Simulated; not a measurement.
# Ag2Te2S, r2SCANh: a self-consistent calculation at fixed positions

Program: an electronic-structure code (development build), plane waves with its own PAW datasets. The cell is a known structure type with other elements put in, at an estimated volume. It was generated, and needn't be a real material.

## Input

Lengths are in Å, energies in eV and positions fractional. Keys for the starting density, mixing and convergence are left out.

```yaml
crystal:
  lattice:
    - [0.0, -2.063034, 3.467291]
    - [0.844697, -1.88218, -3.467291]
    - [9.63551, 0.0, 0.0]
  atoms:
    - { symbol: Ag, position: [0.608, 0.216, 0.176] }
    - { symbol: Ag, position: [0.392, 0.784, 0.824] }
    - { symbol: Te, position: [0.212, 0.424, 0.364] }
    - { symbol: Te, position: [0.788, 0.576, 0.636] }
    - { symbol: S, position: [0.0, 0.0, 0.0] }
kpoints:
  mp_grid: { grid: [4, 4, 1], shift: [0, 0, 0] }
magnetization:
  spin_polarized: false
scf:
  occupations: { method: gaussian, width: 0.0544 }
hamiltonian:
  pseudopotentials: { kind: paw }
  xc: r2scanh
basis:
  ecutwfc: 500
```

## Result

The hybrid ran on the mesh above. Its free energy and density were then corrected to a 5×5×2 mesh, by adding the change that an r2SCAN run showed between the two meshes.

- Free energy: -30101.7287 eV per cell, -6020.3457 eV per atom (its zero depends on the PAW datasets)
- Valence electrons: 76
- k-points at the start of the run: 7
- Spin: not polarised

Electrons near each atom are the smooth valence density's integral over a sphere (radii in Å: Ag 1.40, Te 1.40, S 1.32). The spheres may overlap, only waves up to 11 Å⁻¹ are summed, and the values aren't ionic charges.

| Atom | Electrons |
|---|---|
| Ag 1 | 17.90 |
| Ag 2 | 17.90 |
| Te 3 | 13.91 |
| Te 4 | 13.91 |
| S 5 | 5.12 |

Long-wave Fourier components of the smooth valence density, as its integral over the cell times exp(-iG·r), in electrons:

| h k l | d, Å | Re | Im |
|---|---|---|---|
| 0 0 1 | 9.350 | 2.16 | 0.00 |
| 0 0 2 | 4.675 | -18.0 | 0.00 |
| 0 1 1 | 3.467 | -13.4 | 0.00 |
| 1 -1 0 | 3.467 | -13.4 | 0.00 |
| 1 0 0 | 3.467 | -13.4 | 0.00 |
| 0 1 0 | 3.390 | -9.28 | 0.00 |
| 1 -1 -1 | 3.390 | -9.25 | 0.00 |
| 1 0 1 | 3.390 | -9.25 | 0.00 |
| 0 1 2 | 3.127 | -9.67 | 0.00 |
| 1 -1 1 | 3.127 | -9.74 | 0.00 |
| 1 0 -1 | 3.127 | -9.74 | 0.00 |
| 0 0 3 | 3.117 | -6.51 | 0.00 |
| 0 1 -1 | 2.966 | 44.0 | 0.00 |
| 1 0 2 | 2.966 | 43.9 | 0.00 |

This state isn't known to be the ground state.
